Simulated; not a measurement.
# Ba2Fe2P2F2, RPBE +U with spin-orbit coupling: a self-consistent calculation at fixed positions

Program: an electronic-structure code (development build), plane waves with its own PAW datasets. The cell is a known structure type with other elements put in, at an estimated volume. It was generated, and needn't be a real material.

## Input

Lengths are in Å, energies in eV and positions fractional. Keys for the starting density, mixing and convergence are left out.

```yaml
crystal:
  lattice:
    - [4.08741606, 0.0, 0.0]
    - [0.0, 4.08741606, 0.0]
    - [0.0, 0.0, 9.30059841]
  atoms:
    - { symbol: Ba, position: [0.25, 0.25, 0.33177] }
    - { symbol: Ba, position: [0.75, 0.75, 0.66823] }
    - { symbol: Fe, position: [0.25, 0.75, 0.0], spin: 4, spin_axis: [0.0, 0.0, 1.0] }
    - { symbol: Fe, position: [0.75, 0.25, 0.0], spin: 4, spin_axis: [0.0, 0.0, 1.0] }
    - { symbol: P, position: [0.75, 0.75, 0.1491] }
    - { symbol: P, position: [0.25, 0.25, 0.8509] }
    - { symbol: F, position: [0.25, 0.75, 0.5] }
    - { symbol: F, position: [0.75, 0.25, 0.5] }
kpoints:
  mp_grid: { grid: [5, 5, 2], shift: [0.5, 0.5, 0.0] }
magnetization:
  noncollinear: true
  spin_orbit: true
scf:
  occupations: { method: fermi_dirac }
hamiltonian:
  pseudopotentials: { kind: paw_fr }
  xc: rpbe
  hubbard:
    projectors: all-electron-ortho-atomic
    sites: [{ species: Fe, l: d, u: 6.29, j: 0.92 }]
basis:
  ecutwfc: 420
```

## Result

- Free energy: -24041.6079 eV per cell, -3005.2010 eV per atom (its zero depends on the PAW datasets)
- Energy extrapolated to zero smearing: -24041.5676 eV per cell
- Valence electrons: 76
- k-points at the start of the run: 50 (the crystal's symmetry wasn't imposed)
- Spin: spinor wavefunctions
- Total spin moment of the cell: about (0.0, 0.0, 6.3) μB

Electrons near each atom are the smooth valence density's integral over a sphere (radii in Å: Ba 1.40, Fe 1.40, P 1.39, F 0.96). The spheres may overlap, only waves up to 11 Å⁻¹ are summed, and the values aren't ionic charges. The spin moments are the program's own, under a smooth weight round each atom that overlaps its neighbours', so an atom can show some of a neighbour's spin and they needn't add up to the total.

| Atom | Electrons | Spin moment (x, y, z), μB |
|---|---|---|
| Ba 1 | 7.43 | 0.00, 0.00, 0.01 |
| Ba 2 | 7.43 | 0.00, 0.00, 0.01 |
| Fe 3 | 15.44 | 0.01, -0.01, 2.83 |
| Fe 4 | 15.44 | -0.01, 0.01, 2.83 |
| P 5 | 4.61 | 0.00, 0.00, 0.02 |
| P 6 | 4.61 | 0.00, 0.00, 0.02 |
| F 7 | 6.74 | 0.00, 0.00, 0.00 |
| F 8 | 6.74 | 0.00, 0.00, 0.00 |

Eigenvalues of the Hubbard occupation matrices (spin and orbital together):

- Fe 3 3d: 0.03 0.05 0.07 0.76 0.87 0.94 0.97 0.98 0.98 0.99
- Fe 4 3d: 0.03 0.05 0.07 0.76 0.87 0.94 0.97 0.98 0.98 0.99

Long-wave Fourier components of the smooth valence density, as its integral over the cell times exp(-iG·r), in electrons:

| h k l | d, Å | Re | Im |
|---|---|---|---|
| 0 0 1 | 9.301 | 13.8 | 0.00 |
| 0 0 2 | 4.650 | 31.8 | 0.00 |
| 0 1 1 | 3.742 | -4.08 | 0.00 |
| 0 1 -1 | 3.742 | 4.08 | 0.00 |
| 1 0 1 | 3.742 | -4.08 | 0.00 |
| 1 0 -1 | 3.742 | 4.08 | 0.00 |
| 0 0 3 | 3.100 | 15.6 | 0.00 |
| 0 1 2 | 3.070 | 9.79 | 0.00 |
| 0 1 -2 | 3.070 | -9.79 | 0.00 |
| 1 0 2 | 3.070 | 9.79 | 0.00 |
| 1 0 -2 | 3.070 | -9.79 | 0.00 |
| 1 1 0 | 2.890 | 23.4 | 0.00 |
| 1 -1 0 | 2.890 | -23.4 | 0.00 |
| 1 1 1 | 2.760 | 12.3 | 0.00 |

This state isn't known to be the ground state.
